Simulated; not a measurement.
# O4Yb2H2, r2SCAN: a self-consistent calculation at fixed positions

Program: an electronic-structure code (development build), plane waves with its own PAW datasets. The cell is strained, with displaced atoms. It was generated, and needn't be a real material.

## Input

Lengths are in Å, energies in eV and positions fractional. Keys for the starting density, mixing and convergence are left out.

```yaml
crystal:
  lattice:
    - [5.861728, 0.001237, 0.049357]
    - [0.000754, 3.519533, -0.008995]
    - [-1.375426, -0.010424, 3.973727]
  atoms:
    - { symbol: O, position: [0.554217, 0.76095, 0.744903] }
    - { symbol: O, position: [0.445037, 0.265883, 0.239425] }
    - { symbol: Yb, position: [0.206216, 0.760019, 0.330623] }
    - { symbol: Yb, position: [0.809055, 0.239069, 0.688529] }
    - { symbol: O, position: [0.053023, 0.737404, 0.762804] }
    - { symbol: O, position: [0.931432, 0.275289, 0.22699] }
    - { symbol: H, position: [0.582733, 0.755128, 0.984326] }
    - { symbol: H, position: [0.420137, 0.226002, 0.010253] }
kpoints:
  mp_grid: { grid: [3, 5, 5], shift: [0.5, 0.0, 0.0] }
magnetization:
  spin_polarized: false
scf:
  occupations: { method: fermi_dirac }
  lower_state_search: standard
hamiltonian:
  pseudopotentials: { kind: paw }
  xc: r2scan
basis:
  ecutwfc: 500
```

## Result

- Free energy: -29927.0101 eV per cell, -3740.8763 eV per atom (its zero depends on the PAW datasets)
- Energy extrapolated to zero smearing: -29926.7915 eV per cell
- Valence electrons: 74
- k-points at the start of the run: 38
- Spin: not polarised

Electrons near each atom are the smooth valence density's integral over a sphere (radii in Å: O 0.95, Yb 1.40, H 0.66). The spheres may overlap, only waves up to 11 Å⁻¹ are summed, and the values aren't ionic charges.

| Atom | Electrons |
|---|---|
| O 1 | 5.93 |
| O 2 | 5.94 |
| Yb 3 | 22.13 |
| Yb 4 | 22.20 |
| O 5 | 5.75 |
| O 6 | 5.73 |
| H 7 | 1.06 |
| H 8 | 1.14 |

Long-wave Fourier components of the smooth valence density, as the integral over the cell of the density times exp(-iG·r), in electrons:

| h k l | d, Å | Re | Im |
|---|---|---|---|
| 1 0 0 | 5.555 | 11.8 | -0.12 |
| 0 0 1 | 3.985 | -13.5 | 1.02 |
| 1 0 -1 | 3.877 | 26.2 | 0.14 |
| 0 1 0 | 3.519 | 1.11 | 0.08 |
| 1 -1 0 | 2.975 | -30.9 | 1.37 |
| 1 1 0 | 2.971 | 30.4 | -1.17 |
| 1 0 1 | 2.837 | -31.1 | 3.54 |
| 2 0 0 | 2.778 | -11.4 | 3.03 |
| 2 0 -1 | 2.723 | 17.2 | -1.09 |
| 0 1 -1 | 2.645 | -11.3 | -3.47 |
| 0 1 1 | 2.631 | 9.41 | -1.16 |
| 1 1 -1 | 2.611 | -19.6 | 0.55 |
| 1 -1 -1 | 2.600 | 22.8 | 0.04 |
| 1 -1 1 | 2.214 | 0.95 | -0.38 |

This state isn't known to be the ground state.
